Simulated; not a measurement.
# S4GeHgCu2, r2SCAN +U: a self-consistent calculation at fixed positions

Program: an electronic-structure code (development build), plane waves with its own PAW datasets. The cell is strained, with displaced atoms. It was generated, and needn't be a real material.

## Input

Lengths are in Å, energies in eV and positions fractional. Keys for the starting density, mixing and convergence are left out.

```yaml
crystal:
  lattice:
    - [-0.135646, 5.496502, 0.004611]
    - [5.627364, -0.135646, 0.025805]
    - [2.72107, 2.675999, -5.20234]
  atoms:
    - { symbol: S, position: [0.41482, 0.387723, 0.763682] }
    - { symbol: S, position: [0.609848, 0.151445, 0.243813] }
    - { symbol: S, position: [0.848666, 0.879916, 0.73757] }
    - { symbol: S, position: [0.143952, 0.599641, 0.292738] }
    - { symbol: Ge, position: [0.499399, 0.449832, 0.041418] }
    - { symbol: Hg, position: [0.015078, 0.97992, 0.024402] }
    - { symbol: Cu, position: [0.761832, 0.277443, 0.490879] }
    - { symbol: Cu, position: [0.263751, 0.789081, 0.46722] }
kpoints:
  mp_grid: { grid: [4, 4, 4], shift: [0.0, 0.0, 0.0] }
magnetization:
  spin_polarized: true
scf:
  occupations: { method: cold, width: 0.0147 }
hamiltonian:
  pseudopotentials: { kind: paw }
  xc: r2scan
  hubbard:
    projectors: all-electron-ortho-atomic
    sites: [{ species: Cu, l: d, u_eff: 5.62 }]
basis:
  ecutwfc: 500
```

## Result

- Free energy: -35017.1809 eV per cell, -4377.1476 eV per atom (its zero depends on the PAW datasets)
- Energy extrapolated to zero smearing: -35017.1809 eV per cell
- Valence electrons: 96
- k-points at the start of the run: 36
- Spin: collinear, with every site's spin moment under 0.01 μB

Electrons near each atom are the smooth valence density's integral over a sphere (radii in Å: S 1.32, Ge 1.40, Hg 1.40, Cu 1.40). The spheres may overlap, only waves up to 11 Å⁻¹ are summed, and the values aren't ionic charges.

| Atom | Electrons |
|---|---|
| S 1 | 5.46 |
| S 2 | 5.77 |
| S 3 | 5.32 |
| S 4 | 5.57 |
| Ge 5 | 13.46 |
| Hg 6 | 18.60 |
| Cu 7 | 18.75 |
| Cu 8 | 18.82 |

Long-wave Fourier components of the smooth valence density, as the integral over the cell of the density times exp(-iG·r), in electrons:

| h k l | d, Å | Re | Im |
|---|---|---|---|
| 0 0 1 | 5.217 | -6.87 | -9.90 |
| 0 1 0 | 4.969 | 5.23 | -2.66 |
| 0 1 1 | 4.930 | 5.27 | -1.73 |
| 1 0 0 | 4.864 | 2.52 | -0.89 |
| 1 0 1 | 4.856 | -1.05 | -1.07 |
| 1 -1 0 | 4.028 | -6.97 | -10.7 |
| 1 1 1 | 3.836 | -6.06 | 3.65 |
| 1 -1 1 | 3.196 | 49.9 | 8.43 |
| 1 -1 -1 | 3.180 | 53.6 | -12.9 |
| 1 1 0 | 3.102 | 51.1 | 5.86 |
| 1 1 2 | 3.079 | 49.3 | -16.3 |
| 0 1 -1 | 2.970 | 2.01 | -1.88 |
| 0 1 2 | 2.946 | -0.34 | -1.57 |
| 1 0 -1 | 2.941 | 5.68 | -1.69 |

This state isn't known to be the ground state.
